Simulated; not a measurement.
# Ho2Ag2Sn2, r2SCAN: a self-consistent calculation at fixed positions

Program: an electronic-structure code (development build), plane waves with its own PAW datasets. The cell matches entry 7209338 of the Crystallography Open Database, at 1.034 times its volume per atom.

## Input

Lengths are in Å, energies in eV and positions fractional. Keys for the starting density, mixing and convergence are left out.

```yaml
crystal:
  lattice:
    - [4.72491086, 0.0, 0.0]
    - [-2.36245543, 4.09189214, 0.0]
    - [0.0, 0.0, 7.39986575]
  atoms:
    - { symbol: Ho, position: [0.0, 0.0, 0.0] }
    - { symbol: Ho, position: [0.0, 0.0, 0.5] }
    - { symbol: Ag, position: [0.3333, 0.6667, 0.6907] }
    - { symbol: Ag, position: [0.6666, 0.3333, 0.1907] }
    - { symbol: Sn, position: [0.3333, 0.6667, 0.2802] }
    - { symbol: Sn, position: [0.6666, 0.3333, 0.7802] }
kpoints:
  mp_grid: { grid: [5, 5, 3], shift: [0.0, 0.0, 0.5] }
magnetization:
  spin_polarized: true
scf:
  occupations: { method: gaussian, width: 0.1097 }
hamiltonian:
  pseudopotentials: { kind: paw }
  xc: r2scan
basis:
  ecutwfc: 500
```

## Result

- Free energy: -49953.0049 eV per cell, -8325.5008 eV per atom (its zero depends on the PAW datasets)
- Energy extrapolated to zero smearing: -49952.9808 eV per cell
- Valence electrons: 108
- k-points at the start of the run: 24
- Spin: collinear
- Total spin moment of the cell: about 7.6 μB

Electrons near each atom are the smooth valence density's integral over a sphere (radii in Å: Ho 1.40, Ag 1.40, Sn 1.40). The spheres may overlap, only waves up to 11 Å⁻¹ are summed, and the values aren't ionic charges. The spin moments are the program's own, from other spheres that don't overlap.

| Atom | Electrons | Spin moment, μB |
|---|---|---|
| Ho 1 | 18.76 | 3.78 |
| Ho 2 | 18.76 | 3.78 |
| Ag 3 | 18.19 | 0.00 |
| Ag 4 | 18.19 | 0.00 |
| Sn 5 | 12.40 | -0.01 |
| Sn 6 | 12.40 | -0.01 |

Long-wave Fourier components of the smooth valence density, as its integral over the cell times exp(-iG·r), in electrons:

| h k l | d, Å | Re | Im |
|---|---|---|---|
| 1 0 0 | 4.092 | 6.61 | -0.01 |
| 1 -1 0 | 4.092 | 6.61 | -0.01 |
| 0 1 0 | 4.092 | 6.62 | 0.00 |
| 0 0 2 | 3.700 | -8.57 | -12.4 |
| 1 0 1 | 3.581 | 6.81 | 12.0 |
| 1 0 -1 | 3.581 | -6.82 | 12.0 |
| 1 -1 1 | 3.581 | -6.81 | -12.0 |
| 1 -1 -1 | 3.581 | 6.82 | -12.0 |
| 0 1 1 | 3.581 | -6.82 | -12.0 |
| 0 1 -1 | 3.581 | 6.82 | -12.0 |
| 1 0 2 | 2.744 | 40.8 | 5.18 |
| 1 0 -2 | 2.744 | 40.8 | -5.17 |
| 1 -1 2 | 2.744 | 40.8 | 5.18 |
| 1 -1 -2 | 2.744 | 40.8 | -5.17 |

This state isn't known to be the ground state. An open f shell has many self-consistent states, and a run often ends in a higher one.
